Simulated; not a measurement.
# In4Ni2S8, a composed functional: a self-consistent calculation at fixed positions

Program: an electronic-structure code (development build), plane waves with its own PAW datasets. The cell is strained, with displaced atoms. It was generated, and needn't be a real material.

## Input

Lengths are in Å, energies in eV and positions fractional. Keys for the starting density, mixing and convergence are left out.

```yaml
crystal:
  lattice:
    - [-0.015791, 5.186217, 5.419398]
    - [5.317929, 0.044581, 5.359026]
    - [5.323465, 5.131381, 0.039045]
  atoms:
    - { symbol: In, position: [0.62512, 0.625278, 0.626367] }
    - { symbol: In, position: [0.122947, 0.623998, 0.636703] }
    - { symbol: In, position: [0.630989, 0.628115, 0.113313] }
    - { symbol: In, position: [0.62386, 0.131349, 0.625731] }
    - { symbol: Ni, position: [0.006889, 0.996459, 0.007618] }
    - { symbol: Ni, position: [0.250932, 0.249681, 0.24371] }
    - { symbol: S, position: [0.389595, 0.371324, 0.37795] }
    - { symbol: S, position: [0.389967, 0.871073, 0.869068] }
    - { symbol: S, position: [0.384404, 0.388012, 0.852797] }
    - { symbol: S, position: [0.864232, 0.390064, 0.862667] }
    - { symbol: S, position: [0.845617, 0.386969, 0.380371] }
    - { symbol: S, position: [0.874897, 0.877135, 0.850954] }
    - { symbol: S, position: [0.373242, 0.851603, 0.3834] }
    - { symbol: S, position: [0.862274, 0.867058, 0.404289] }
kpoints:
  mp_grid: { grid: [3, 3, 3], shift: [0.0, 0.0, 0.0] }
magnetization:
  spin_polarized: false
scf:
  occupations: { method: tetrahedron }
  lower_state_search: "off"
hamiltonian:
  pseudopotentials: { kind: paw }
  xc: { exchange: r2scan, correlation: pbe }
basis:
  ecutwfc: 500
```

## Result

- Free energy: -41389.5234 eV per cell, -2956.3945 eV per atom (its zero depends on the PAW datasets)
- Valence electrons: 136
- k-points at the start of the run: 14
- Spin: not polarised

Electrons near each atom are the smooth valence density's integral over a sphere (radii in Å: In 1.40, Ni 1.38, S 1.32). The spheres may overlap, only waves up to 11 Å⁻¹ are summed, and the values aren't ionic charges.

| Atom | Electrons |
|---|---|
| In 1 | 11.51 |
| In 2 | 11.49 |
| In 3 | 11.46 |
| In 4 | 11.52 |
| Ni 5 | 17.24 |
| Ni 6 | 17.21 |
| S 7 | 5.38 |
| S 8 | 5.42 |
| S 9 | 5.46 |
| S 10 | 5.43 |
| S 11 | 5.44 |
| S 12 | 5.45 |
| S 13 | 5.40 |
| S 14 | 5.42 |

Long-wave Fourier components of the smooth valence density, as its integral over the cell times exp(-iG·r), in electrons:

| h k l | d, Å | Re | Im |
|---|---|---|---|
| 1 0 0 | 6.142 | -0.79 | 0.56 |
| 1 1 1 | 6.118 | -1.58 | -1.22 |
| 0 0 1 | 6.056 | 0.45 | 1.79 |
| 0 1 0 | 6.049 | -0.64 | 0.65 |
| 1 1 0 | 5.369 | 0.74 | -0.27 |
| 0 1 1 | 5.329 | -1.34 | -1.07 |
| 1 0 1 | 5.136 | -0.21 | -2.04 |
| 1 0 -1 | 3.790 | 29.9 | -1.38 |
| 1 2 1 | 3.775 | 29.7 | -1.10 |
| 2 1 1 | 3.747 | 29.6 | -0.84 |
| 1 -1 0 | 3.701 | 29.6 | -2.47 |
| 1 1 2 | 3.694 | 29.4 | -2.21 |
| 0 1 -1 | 3.677 | 29.6 | 1.60 |
| 2 1 0 | 3.243 | 25.1 | 23.7 |

This state isn't known to be the ground state.
